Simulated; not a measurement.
# HoAg2S2, r2SCAN with spin-orbit coupling: a self-consistent calculation at fixed positions

Program: an electronic-structure code (development build), plane waves with its own PAW datasets. The cell is a known structure type with other elements put in, then strained and with its atoms displaced. It was generated, and needn't be a real material.

## Input

Lengths are in Å, energies in eV and positions fractional. Keys for the starting density, mixing and convergence are left out.

```yaml
crystal:
  lattice:
    - [4.108671, -0.093742, 0.033964]
    - [-2.135519, 3.776836, 0.08722]
    - [0.055708, 0.197354, 7.070958]
  atoms:
    - { symbol: Ho, position: [0.921891, 0.990841, 0.019147], spin: 4, spin_axis: [0.00788, 0.0279, 0.99958] }
    - { symbol: Ag, position: [0.327641, 0.585345, 0.666719] }
    - { symbol: Ag, position: [0.598225, 0.318881, 0.413646] }
    - { symbol: S, position: [0.370335, 0.648351, 0.216032] }
    - { symbol: S, position: [0.650655, 0.337866, 0.754098] }
kpoints:
  mp_grid: { grid: [5, 5, 3], shift: [0.5, 0.0, 0.5] }
magnetization:
  noncollinear: true
  spin_orbit: true
scf:
  occupations: { method: fermi_dirac, width: 0.0802 }
hamiltonian:
  pseudopotentials: { kind: paw_fr }
  xc: r2scan
basis:
  ecutwfc: 500
```

## Result

- Free energy: -28317.8859 eV per cell, -5663.5772 eV per atom (its zero depends on the PAW datasets)
- Energy extrapolated to zero smearing: -28317.8595 eV per cell
- Valence electrons: 71
- k-points at the start of the run: 75
- Spin: spinor wavefunctions
- Total spin moment of the cell: about (0.0, 0.1, 3.2) μB

Electrons near each atom are the smooth valence density's integral over a sphere (radii in Å: Ho 1.40, Ag 1.40, S 1.32). The spheres may overlap, only waves up to 11 Å⁻¹ are summed, and the values aren't ionic charges. The spin moments are the program's own, under a smooth weight round each atom that overlaps its neighbours', so an atom can show some of a neighbour's spin and they needn't add up to the total.

| Atom | Electrons | Spin moment (x, y, z), μB |
|---|---|---|
| Ho 1 | 18.99 | 0.02, 0.09, 3.15 |
| Ag 2 | 18.30 | 0.00, 0.00, 0.00 |
| Ag 3 | 18.09 | 0.00, 0.00, -0.01 |
| S 4 | 5.50 | 0.00, 0.00, 0.00 |
| S 5 | 5.63 | 0.00, 0.00, -0.01 |

Long-wave Fourier components of the smooth valence density, as its integral over the cell times exp(-iG·r), in electrons:

| h k l | d, Å | Re | Im |
|---|---|---|---|
| 0 0 1 | 7.062 | -3.64 | 3.92 |
| 0 1 0 | 3.723 | -7.07 | -4.98 |
| 1 -1 0 | 3.666 | 8.64 | 6.93 |
| 0 0 2 | 3.531 | 7.67 | -4.54 |
| 1 0 0 | 3.528 | -9.13 | 3.08 |
| 0 1 1 | 3.373 | 17.7 | -0.29 |
| 1 -1 -1 | 3.269 | 27.1 | 12.7 |
| 1 -1 1 | 3.238 | 3.22 | 9.65 |
| 0 1 -1 | 3.219 | 31.2 | 16.7 |
| 1 0 1 | 3.211 | 34.6 | 4.52 |
| 1 0 -1 | 3.104 | 13.4 | 6.39 |
| 0 1 2 | 2.637 | 32.1 | -5.11 |
| 1 -1 -2 | 2.558 | -10.4 | -1.78 |
| 1 0 2 | 2.550 | -2.42 | 7.62 |

This state isn't known to be the ground state. An open f shell has many self-consistent states, and a run often ends in a higher one.
